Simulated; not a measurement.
# Cu8Ba2S6, PBE: a self-consistent calculation at fixed positions

Program: an electronic-structure code (development build), plane waves with its own PAW datasets. The cell is strained, with displaced atoms. It was generated, and needn't be a real material.

## Input

Lengths are in Å, energies in eV and positions fractional. Keys for the starting density, mixing and convergence are left out.

```yaml
crystal:
  lattice:
    - [4.084171, 0.000507, -0.000571]
    - [2.041221, -6.983439, 0.007644]
    - [0.00146, 0.011866, -10.471048]
  atoms:
    - { symbol: Cu, position: [0.075569, 0.769194, 0.467909] }
    - { symbol: Cu, position: [0.876527, 0.197535, 0.96341] }
    - { symbol: Cu, position: [0.850804, 0.222536, 0.530564] }
    - { symbol: Cu, position: [0.100052, 0.777688, 0.037208] }
    - { symbol: Ba, position: [0.228009, 0.552343, 0.756894] }
    - { symbol: Ba, position: [0.71551, 0.504327, 0.26435] }
    - { symbol: S, position: [0.977079, 0.923821, 0.232671] }
    - { symbol: S, position: [0.908205, 0.139632, 0.753936] }
    - { symbol: S, position: [0.641047, 0.701052, 0.548353] }
    - { symbol: S, position: [0.41624, 0.290372, 0.059927] }
    - { symbol: S, position: [0.367364, 0.314988, 0.44968] }
    - { symbol: S, position: [0.655341, 0.681852, 0.938411] }
    - { symbol: Cu, position: [0.480002, 0.007097, 0.626227] }
    - { symbol: Cu, position: [0.492207, 0.002397, 0.099662] }
    - { symbol: Cu, position: [0.54997, 0.959311, 0.407888] }
    - { symbol: Cu, position: [0.544437, 0.028213, 0.866771] }
kpoints:
  mp_grid: { grid: [5, 3, 2], shift: [0.5, 0.0, 0.5] }
magnetization:
  spin_polarized: false
scf:
  occupations: { method: fermi_dirac }
  lower_state_search: "off"
hamiltonian:
  pseudopotentials: { kind: paw }
  xc: pbe
basis:
  ecutwfc: 420
```

## Result

- Free energy: -70320.8772 eV per cell, -4395.0548 eV per atom (its zero depends on the PAW datasets)
- Energy extrapolated to zero smearing: -70320.8755 eV per cell
- Valence electrons: 208
- k-points at the start of the run: 15
- Spin: not polarised

Electrons near each atom are the smooth valence density's integral over a sphere (radii in Å: Cu 1.40, Ba 1.40, S 1.32). The spheres may overlap, only waves up to 11 Å⁻¹ are summed, and the values aren't ionic charges.

| Atom | Electrons |
|---|---|
| Cu 1 | 18.73 |
| Cu 2 | 18.91 |
| Cu 3 | 18.70 |
| Cu 4 | 18.59 |
| Ba 5 | 7.37 |
| Ba 6 | 7.35 |
| S 7 | 5.34 |
| S 8 | 5.46 |
| S 9 | 5.57 |
| S 10 | 5.65 |
| S 11 | 5.50 |
| S 12 | 5.38 |
| Cu 13 | 18.61 |
| Cu 14 | 18.84 |
| Cu 15 | 18.64 |
| Cu 16 | 18.68 |

Long-wave Fourier components of the smooth valence density, as its integral over the cell times exp(-iG·r), in electrons:

| h k l | d, Å | Re | Im |
|---|---|---|---|
| 0 0 1 | 10.471 | -1.27 | 5.75 |
| 0 1 0 | 6.984 | 70.6 | 2.12 |
| 0 1 -1 | 5.816 | -13.4 | -10.6 |
| 0 1 1 | 5.804 | 21.1 | 0.36 |
| 0 0 2 | 5.236 | 64.8 | 0.72 |
| 0 1 -2 | 4.194 | 22.2 | 5.04 |
| 0 1 2 | 4.184 | 20.9 | -1.73 |
| 1 0 0 | 3.920 | -18.3 | 17.9 |
| 1 1 0 | 3.920 | -11.2 | 18.2 |
| 1 0 1 | 3.672 | -2.43 | -8.50 |
| 1 1 -1 | 3.671 | 2.92 | 5.46 |
| 1 1 1 | 3.671 | 7.41 | 0.81 |
| 1 0 -1 | 3.670 | 5.14 | 1.19 |
| 0 2 0 | 3.492 | 1.62 | -9.17 |

This state isn't known to be the ground state.
